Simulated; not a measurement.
# YBaFe2O5, r2SCAN +U: a self-consistent calculation at fixed positions

Program: an electronic-structure code (development build), plane waves with its own PAW datasets. The cell is strained, with displaced atoms. It was generated, and needn't be a real material.

## Input

Lengths are in Å, energies in eV and positions fractional. Keys for the starting density, mixing and convergence are left out.

```yaml
crystal:
  lattice:
    - [4.029334, -0.001794, 0.000347]
    - [-0.001785, 4.005507, -0.00032]
    - [0.000666, -0.000619, 7.745895]
  atoms:
    - { symbol: "Y", position: [0.011079, 0.021283, 0.501298] }
    - { symbol: Ba, position: [0.945185, 0.989945, 0.996253] }
    - { symbol: Fe, position: [0.463533, 0.534175, 0.269077] }
    - { symbol: Fe, position: [0.519942, 0.522464, 0.755532] }
    - { symbol: O, position: [0.524459, 0.520486, 0.014605] }
    - { symbol: O, position: [0.507002, 0.001759, 0.303679] }
    - { symbol: O, position: [0.489092, 0.02284, 0.681147] }
    - { symbol: O, position: [0.005759, 0.509714, 0.322869] }
    - { symbol: O, position: [0.017872, 0.513722, 0.700557] }
kpoints:
  mp_grid: { grid: [5, 5, 3], shift: [0.0, 0.5, 0.0] }
magnetization:
  spin_polarized: true
scf:
  occupations: { method: fermi_dirac, width: 0.1099 }
hamiltonian:
  pseudopotentials: { kind: paw }
  xc: r2scan
  hubbard:
    projectors: all-electron-ortho-atomic
    sites: [{ species: Fe, l: d, u_eff: 4.42 }]
    double_counting: amf
basis:
  ecutwfc: 500
```

## Result

- Free energy: -21652.2249 eV per cell, -2405.8028 eV per atom (its zero depends on the PAW datasets)
- Energy extrapolated to zero smearing: -21652.1984 eV per cell
- Valence electrons: 83
- k-points at the start of the run: 38
- Spin: collinear
- Total spin moment of the cell: about 1.0 μB

Electrons near each atom are the smooth valence density's integral over a sphere (radii in Å: Y 1.40, Ba 1.40, Fe 1.40, O 0.95). The spheres may overlap, only waves up to 11 Å⁻¹ are summed, and the values aren't ionic charges. The spin moments are the program's own, from other spheres that don't overlap.

| Atom | Electrons | Spin moment, μB |
|---|---|---|
| Y 1 | 8.72 | -0.01 |
| Ba 2 | 7.38 | 0.00 |
| Fe 3 | 15.85 | 0.34 |
| Fe 4 | 15.57 | 0.20 |
| O 5 | 5.73 | 0.04 |
| O 6 | 5.70 | 0.14 |
| O 7 | 5.69 | 0.06 |
| O 8 | 5.72 | 0.08 |
| O 9 | 5.68 | 0.09 |

Long-wave Fourier components of the smooth valence density, as the integral over the cell of the density times exp(-iG·r), in electrons:

| h k l | d, Å | Re | Im |
|---|---|---|---|
| 0 0 1 | 7.746 | -5.38 | -0.02 |
| 1 0 0 | 4.029 | -18.6 | -0.10 |
| 0 1 0 | 4.005 | -18.4 | 4.59 |
| 0 0 2 | 3.873 | -22.9 | 3.42 |
| 1 0 1 | 3.575 | -9.33 | 4.18 |
| 1 0 -1 | 3.574 | -2.57 | 2.74 |
| 0 1 -1 | 3.558 | -7.06 | 1.68 |
| 0 1 1 | 3.558 | -4.32 | 1.42 |
| 1 -1 0 | 2.842 | 15.5 | 5.16 |
| 1 1 0 | 2.839 | 15.7 | -1.87 |
| 1 0 2 | 2.792 | 24.4 | 2.03 |
| 1 0 -2 | 2.792 | 24.4 | 3.76 |
| 0 1 -2 | 2.784 | 25.5 | 0.19 |
| 0 1 2 | 2.784 | 23.3 | -7.56 |

A later search on this cell and these settings reached a state 2.3 meV per atom lower, so the state above isn't the ground state.
